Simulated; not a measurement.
# Sr2C2O6, a composed functional: a self-consistent calculation at fixed positions

Program: an electronic-structure code (development build), plane waves with its own PAW datasets. The cell is a known structure type with other elements put in, then strained and with its atoms displaced. It was generated, and needn't be a real material.

## Input

Lengths are in Å, energies in eV and positions fractional. Keys for the starting density, mixing and convergence are left out.

```yaml
crystal:
  lattice:
    - [5.88937, 0.002974, 0.007285]
    - [0.002478, 4.787114, 0.050009]
    - [-1.19073, 0.038223, 3.833655]
  atoms:
    - { symbol: Sr, position: [0.708902, 0.228511, 0.376909] }
    - { symbol: Sr, position: [0.339657, 0.74819, 0.710117] }
    - { symbol: C, position: [0.171369, 0.240073, 0.064249] }
    - { symbol: C, position: [0.8241, 0.738451, 0.922825] }
    - { symbol: O, position: [0.107688, 0.271136, 0.670481] }
    - { symbol: O, position: [0.901992, 0.72904, 0.312074] }
    - { symbol: O, position: [0.340255, 0.476144, 0.16583] }
    - { symbol: O, position: [0.689316, 0.988125, 0.830012] }
    - { symbol: O, position: [0.683008, 0.504914, 0.801994] }
    - { symbol: O, position: [0.295937, 0.032203, 0.155569] }
kpoints:
  mp_grid: { grid: [3, 4, 5], shift: [0.0, 0.0, 0.0] }
magnetization:
  spin_polarized: false
scf:
  occupations: { method: fermi_dirac }
  lower_state_search: "off"
hamiltonian:
  pseudopotentials: { kind: paw }
  xc: { exchange: { rpbe: 0.19, slater: 0.81 }, correlation: pbe }
basis:
  ecutwfc: 420
```

## Result

- Free energy: -10649.4373 eV per cell, -1064.9437 eV per atom (its zero depends on the PAW datasets)
- Energy extrapolated to zero smearing: -10649.4218 eV per cell
- Valence electrons: 64
- k-points at the start of the run: 31
- Spin: not polarised

Electrons near each atom are the smooth valence density's integral over a sphere (radii in Å: Sr 1.40, C 1.06, O 0.95). The spheres may overlap, only waves up to 11 Å⁻¹ are summed, and the values aren't ionic charges.

| Atom | Electrons |
|---|---|
| Sr 1 | 8.45 |
| Sr 2 | 8.40 |
| C 3 | 5.01 |
| C 4 | 4.56 |
| O 5 | 5.64 |
| O 6 | 5.62 |
| O 7 | 5.74 |
| O 8 | 5.84 |
| O 9 | 5.82 |
| O 10 | 6.04 |

Long-wave Fourier components of the smooth valence density, as the integral over the cell of the density times exp(-iG·r), in electrons:

| h k l | d, Å | Re | Im |
|---|---|---|---|
| 1 0 0 | 5.626 | -3.13 | 0.90 |
| 0 1 0 | 4.786 | -0.73 | -1.28 |
| 0 0 1 | 3.834 | 3.66 | 2.20 |
| 1 0 -1 | 3.721 | 0.39 | -1.24 |
| 1 1 0 | 3.658 | -1.42 | -0.88 |
| 1 -1 0 | 3.633 | 1.93 | 1.20 |
| 0 1 1 | 3.023 | -2.38 | 1.24 |
| 0 1 -1 | 2.963 | 4.15 | 2.56 |
| 1 -1 -1 | 2.960 | 16.5 | 1.19 |
| 1 1 -1 | 2.916 | -14.2 | -0.83 |
| 2 0 0 | 2.813 | -16.8 | 1.62 |
| 1 0 1 | 2.806 | -7.09 | -4.48 |
| 2 0 -1 | 2.677 | -16.4 | 2.28 |
| 1 1 1 | 2.441 | 4.01 | 0.35 |

This state isn't known to be the ground state.
